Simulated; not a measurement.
# V2BaN2, LDA: a self-consistent calculation at fixed positions

Program: an electronic-structure code (development build), plane waves with its own PAW datasets. The cell is a known structure type with other elements put in, at an estimated volume. It was generated, and needn't be a real material.

## Input

Lengths are in Å, energies in eV and positions fractional. Keys for the starting density, mixing and convergence are left out.

```yaml
crystal:
  lattice:
    - [0.0, 3.61978446, 0.0]
    - [3.61978446, 0.0, 0.0]
    - [1.80989223, 1.80989223, -5.86423972]
  atoms:
    - { symbol: V, position: [0.75, 0.25, 0.5] }
    - { symbol: V, position: [0.25, 0.75, 0.5] }
    - { symbol: Ba, position: [0.0, 0.0, 0.0] }
    - { symbol: "N", position: [0.3456, 0.3456, 0.3088] }
    - { symbol: "N", position: [0.6544, 0.6544, 0.6912] }
kpoints:
  mp_grid: { grid: [5, 5, 3], shift: [0.0, 0.0, 0.0] }
magnetization:
  spin_polarized: false
scf:
  occupations: { method: fermi_dirac }
  lower_state_search: "off"
hamiltonian:
  pseudopotentials: { kind: paw }
  xc: lda
basis:
  ecutwfc: 420
```

## Result

- Free energy: -12251.7554 eV per cell, -2450.3511 eV per atom (its zero depends on the PAW datasets)
- Energy extrapolated to zero smearing: -12251.6859 eV per cell
- Valence electrons: 46
- k-points at the start of the run: 24
- Spin: not polarised

Electrons near each atom are the smooth valence density's integral over a sphere (radii in Å: V 1.40, Ba 1.40, N 1.02). The spheres may overlap, only waves up to 11 Å⁻¹ are summed, and the values aren't ionic charges.

| Atom | Electrons |
|---|---|
| V 1 | 12.67 |
| V 2 | 12.67 |
| Ba 3 | 7.43 |
| N 4 | 4.75 |
| N 5 | 4.75 |

Long-wave Fourier components of the smooth valence density, as its integral over the cell times exp(-iG·r), in electrons:

| h k l | d, Å | Re | Im |
|---|---|---|---|
| 0 0 1 | 5.864 | -18.8 | 0.00 |
| 0 1 0 | 3.459 | 0.04 | 0.00 |
| 0 1 1 | 3.459 | 0.04 | 0.00 |
| 1 0 0 | 3.459 | 0.04 | 0.00 |
| 1 0 1 | 3.459 | 0.04 | 0.00 |
| 0 0 2 | 2.932 | 14.7 | 0.00 |
| 0 1 2 | 2.656 | 8.45 | 0.00 |
| 0 1 -1 | 2.656 | 8.45 | 0.00 |
| 1 0 2 | 2.656 | 8.45 | 0.00 |
| 1 0 -1 | 2.656 | 8.45 | 0.00 |
| 1 1 1 | 2.560 | -6.34 | 0.00 |
| 1 -1 0 | 2.560 | -6.34 | 0.00 |
| 1 1 0 | 2.346 | 13.6 | 0.00 |
| 1 1 2 | 2.346 | 13.6 | 0.00 |

This state isn't known to be the ground state.
